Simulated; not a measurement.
# ErMo, PBEsol +U with spin-orbit coupling: a self-consistent calculation at fixed positions

Program: an electronic-structure code (development build), plane waves with its own PAW datasets. The cell is a known structure type with other elements put in, at an estimated volume. It was generated, and needn't be a real material.

## Input

Lengths are in Å, energies in eV and positions fractional. Keys for the starting density, mixing and convergence are left out.

```yaml
crystal:
  lattice:
    - [3.442944, 0.0, 0.0]
    - [0.0, 3.442944, 0.0]
    - [0.0, 0.0, 3.442944]
  atoms:
    - { symbol: Er, position: [0.0, 0.0, 0.0] }
    - { symbol: Mo, position: [0.5, 0.5, 0.5] }
kpoints:
  mp_grid: { grid: [5, 5, 5], shift: [0.5, 0.5, 0.5] }
magnetization:
  noncollinear: true
  spin_orbit: true
scf:
  occupations: { method: fermi_dirac }
hamiltonian:
  pseudopotentials: { kind: paw_fr }
  xc: pbesol
  hubbard:
    projectors: all-electron-ortho-atomic
    sites: [{ species: Mo, l: d, u_eff: 1.07 }]
basis:
  ecutwfc: 420
```

## Result

- Free energy: -16882.8722 eV per cell, -8441.4361 eV per atom (its zero depends on the PAW datasets)
- Energy extrapolated to zero smearing: -16882.6807 eV per cell
- Valence electrons: 36
- k-points at the start of the run: 10
- Spin: spinor wavefunctions, with every site's spin moment under 0.01 μB

Electrons near each atom are the smooth valence density's integral over a sphere (radii in Å: Er 1.40, Mo 1.40). The spheres may overlap, only waves up to 11 Å⁻¹ are summed, and the values aren't ionic charges.

| Atom | Electrons |
|---|---|
| Er 1 | 20.24 |
| Mo 2 | 12.55 |

Eigenvalues of the Hubbard occupation matrices (spin and orbital together):

- Mo 2 4d: 0.49 0.49 0.49 0.49 0.49 0.49 0.58 0.58 0.58 0.58

Long-wave Fourier components of the smooth valence density, as its integral over the cell times exp(-iG·r), in electrons:

| h k l | d, Å | Re | Im |
|---|---|---|---|
| 0 0 1 | 3.443 | 6.98 | 0.00 |
| 0 1 0 | 3.443 | 6.98 | 0.00 |
| 1 0 0 | 3.443 | 6.98 | 0.00 |
| 0 1 1 | 2.434 | 18.3 | 0.00 |
| 0 1 -1 | 2.434 | 18.3 | 0.00 |
| 1 0 1 | 2.434 | 18.3 | 0.00 |
| 1 0 -1 | 2.434 | 18.3 | 0.00 |
| 1 1 0 | 2.434 | 18.3 | 0.00 |
| 1 -1 0 | 2.434 | 18.3 | 0.00 |
| 1 1 1 | 1.988 | 5.82 | 0.00 |
| 1 1 -1 | 1.988 | 5.82 | 0.00 |
| 1 -1 1 | 1.988 | 5.82 | 0.00 |
| 1 -1 -1 | 1.988 | 5.82 | 0.00 |
| 0 0 2 | 1.722 | 11.5 | 0.00 |

A later search on this cell and these settings reached a state 297 meV per atom lower, so the state above isn't the ground state. An open f shell has many self-consistent states, and a run often ends in a higher one.
